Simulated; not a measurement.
# O10Sr2CsTa3, a composed functional: a self-consistent calculation at fixed positions

Program: an electronic-structure code (development build), plane waves with its own PAW datasets. The cell is strained, with displaced atoms. It was generated, and needn't be a real material.

## Input

Lengths are in Å, energies in eV and positions fractional. Keys for the starting density, mixing and convergence are left out.

```yaml
crystal:
  lattice:
    - [4.04432705, 0.05310537, 0.04921874]
    - [0.05310537, 3.97977316, -0.06317786]
    - [0.19611629, -0.25173759, 16.27819241]
  atoms:
    - { symbol: O, position: [0.00123722, 0.49424666, 0.25675141] }
    - { symbol: O, position: [0.48019402, 0.00229272, 0.25685352] }
    - { symbol: O, position: [0.99863183, 0.53434961, 0.74586569] }
    - { symbol: O, position: [0.50672753, 0.99612824, 0.7385395] }
    - { symbol: Sr, position: [0.51404715, 0.50704469, 0.1433265] }
    - { symbol: Sr, position: [0.49422163, 0.51134238, 0.8550989] }
    - { symbol: O, position: [0.98928941, 0.99368128, 0.39256086] }
    - { symbol: O, position: [0.98610354, 0.00222919, 0.60536363] }
    - { symbol: Cs, position: [0.49054529, 0.49680853, 0.49982672] }
    - { symbol: Ta, position: [0.0007119, 0.00466064, 0.28585642] }
    - { symbol: Ta, position: [0.00912564, 0.99282476, 0.7155958] }
    - { symbol: O, position: [0.99625327, 0.00996446, 0.12821393] }
    - { symbol: O, position: [0.98797525, 0.00976122, 0.87213149] }
    - { symbol: O, position: [0.99331466, 0.5083708, 0.00189478] }
    - { symbol: O, position: [0.49240707, 0.00433239, 0.00162442] }
    - { symbol: Ta, position: [0.0081677, 0.99723224, 0.99911156] }
kpoints:
  mp_grid: { grid: [5, 5, 2], shift: [0.0, 0.5, 0.5] }
magnetization:
  spin_polarized: false
scf:
  occupations: { method: fermi_dirac }
  lower_state_search: "off"
hamiltonian:
  pseudopotentials: { kind: paw }
  xc: { exchange: r2scan, correlation: pbe }
basis:
  ecutwfc: 500
```

## Result

- Free energy: -48331.4907 eV per cell, -3020.7182 eV per atom (its zero depends on the PAW datasets)
- Energy extrapolated to zero smearing: -48331.4907 eV per cell
- Valence electrons: 128
- k-points at the start of the run: 25
- Spin: not polarised

Electrons near each atom are the smooth valence density's integral over a sphere (radii in Å: O 0.95, Sr 1.40, Cs 1.40, Ta 1.40). The spheres may overlap, only waves up to 11 Å⁻¹ are summed, and the values aren't ionic charges.

| Atom | Electrons |
|---|---|
| O 1 | 5.79 |
| O 2 | 5.78 |
| O 3 | 5.81 |
| O 4 | 5.78 |
| Sr 5 | 7.96 |
| Sr 6 | 7.96 |
| O 7 | 5.82 |
| O 8 | 5.74 |
| Cs 9 | 6.69 |
| Ta 10 | 11.85 |
| Ta 11 | 11.74 |
| O 12 | 5.68 |
| O 13 | 5.69 |
| O 14 | 5.83 |
| O 15 | 5.80 |
| Ta 16 | 11.55 |

Long-wave Fourier components of the smooth valence density, as the integral over the cell of the density times exp(-iG·r), in electrons:

| h k l | d, Å | Re | Im |
|---|---|---|---|
| 0 0 1 | 16.268 | 20.1 | -0.09 |
| 0 0 2 | 8.134 | -15.3 | -0.12 |
| 0 0 3 | 5.423 | 13.1 | -0.39 |
| 0 0 4 | 4.067 | 23.9 | -0.64 |
| 1 0 0 | 4.042 | 29.1 | -0.04 |
| 0 1 0 | 3.977 | 29.1 | 1.52 |
| 1 0 1 | 3.946 | 0.83 | -0.26 |
| 1 0 -1 | 3.900 | 1.24 | -0.03 |
| 0 1 -1 | 3.892 | 2.59 | 0.08 |
| 0 1 1 | 3.835 | -1.58 | 0.29 |
| 1 0 2 | 3.656 | -5.28 | 0.98 |
| 0 1 -2 | 3.619 | -5.56 | -0.82 |
| 1 0 -2 | 3.585 | -6.04 | -0.40 |
| 0 1 2 | 3.529 | -5.55 | -1.17 |

This state isn't known to be the ground state.
